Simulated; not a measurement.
# TiAs2S6K2, r2SCAN +U: a self-consistent calculation at fixed positions

Program: an electronic-structure code (development build), plane waves with its own PAW datasets. The cell is a known structure type with other elements put in, at an estimated volume. It was generated, and needn't be a real material.

## Input

Lengths are in Å, energies in eV and positions fractional. Keys for the starting density, mixing and convergence are left out.

```yaml
crystal:
  lattice:
    - [3.35195447, 5.80575208, 0.0]
    - [-3.35195447, 5.80575208, 0.0]
    - [0.0, 0.0, 7.18995978]
  atoms:
    - { symbol: Ti, position: [0.0, 0.0, 0.0] }
    - { symbol: As, position: [0.3333, 0.3334, 0.0665] }
    - { symbol: As, position: [0.6667, 0.6666, 0.9335] }
    - { symbol: S, position: [0.1163, 0.2205, 0.2262] }
    - { symbol: S, position: [0.6632, 0.1163, 0.2262] }
    - { symbol: S, position: [0.2205, 0.6632, 0.2262] }
    - { symbol: S, position: [0.8837, 0.7795, 0.7738] }
    - { symbol: S, position: [0.3368, 0.8837, 0.7738] }
    - { symbol: S, position: [0.7795, 0.3368, 0.7738] }
    - { symbol: K, position: [0.3333, 0.3334, 0.6033] }
    - { symbol: K, position: [0.6667, 0.6666, 0.3967] }
kpoints:
  mp_grid: { grid: [3, 3, 3], shift: [0.0, 0.0, 0.0] }
magnetization:
  spin_polarized: false
scf:
  occupations: { method: cold, width: 0.2779 }
  lower_state_search: "off"
hamiltonian:
  pseudopotentials: { kind: paw }
  xc: r2scan
  hubbard:
    projectors: all-electron-ortho-atomic
    sites: [{ species: Ti, l: d, u_eff: 6.14 }]
basis:
  ecutwfc: 500
```

## Result

- Free energy: -20759.0355 eV per cell, -1887.1850 eV per atom (its zero depends on the PAW datasets)
- Energy extrapolated to zero smearing: -20759.0355 eV per cell
- Valence electrons: 96
- k-points at the start of the run: 14
- Spin: not polarised

Electrons near each atom are the smooth valence density's integral over a sphere (radii in Å: Ti 1.40, As 1.40, S 1.32, K 1.40). The spheres may overlap, only waves up to 11 Å⁻¹ are summed, and the values aren't ionic charges.

| Atom | Electrons |
|---|---|
| Ti 1 | 10.46 |
| As 2 | 14.17 |
| As 3 | 14.17 |
| S 4 | 5.36 |
| S 5 | 5.36 |
| S 6 | 5.36 |
| S 7 | 5.36 |
| S 8 | 5.36 |
| S 9 | 5.36 |
| K 10 | 7.82 |
| K 11 | 7.82 |

Eigenvalues of the Hubbard occupation matrices (for one spin):

- Ti 1 3d: 0.05 0.07 0.07 0.43 0.43

Long-wave Fourier components of the smooth valence density, as its integral over the cell times exp(-iG·r), in electrons:

| h k l | d, Å | Re | Im |
|---|---|---|---|
| 0 0 1 | 7.190 | 27.9 | 0.00 |
| 1 0 0 | 5.806 | -6.53 | 0.00 |
| 0 1 0 | 5.806 | -6.55 | 0.00 |
| 1 1 0 | 5.806 | -6.53 | 0.00 |
| 1 0 1 | 4.517 | -4.44 | 0.00 |
| 1 0 -1 | 4.517 | 11.8 | 0.00 |
| 0 1 1 | 4.517 | -4.45 | 0.00 |
| 0 1 -1 | 4.517 | 11.8 | 0.00 |
| 1 1 1 | 4.517 | 11.8 | 0.00 |
| 1 1 -1 | 4.517 | -4.44 | 0.00 |
| 0 0 2 | 3.595 | 6.27 | 0.00 |
| 1 -1 0 | 3.352 | 32.9 | 0.00 |
| 2 1 0 | 3.352 | 32.9 | 0.00 |
| 1 2 0 | 3.352 | 32.9 | 0.00 |

This state isn't known to be the ground state.
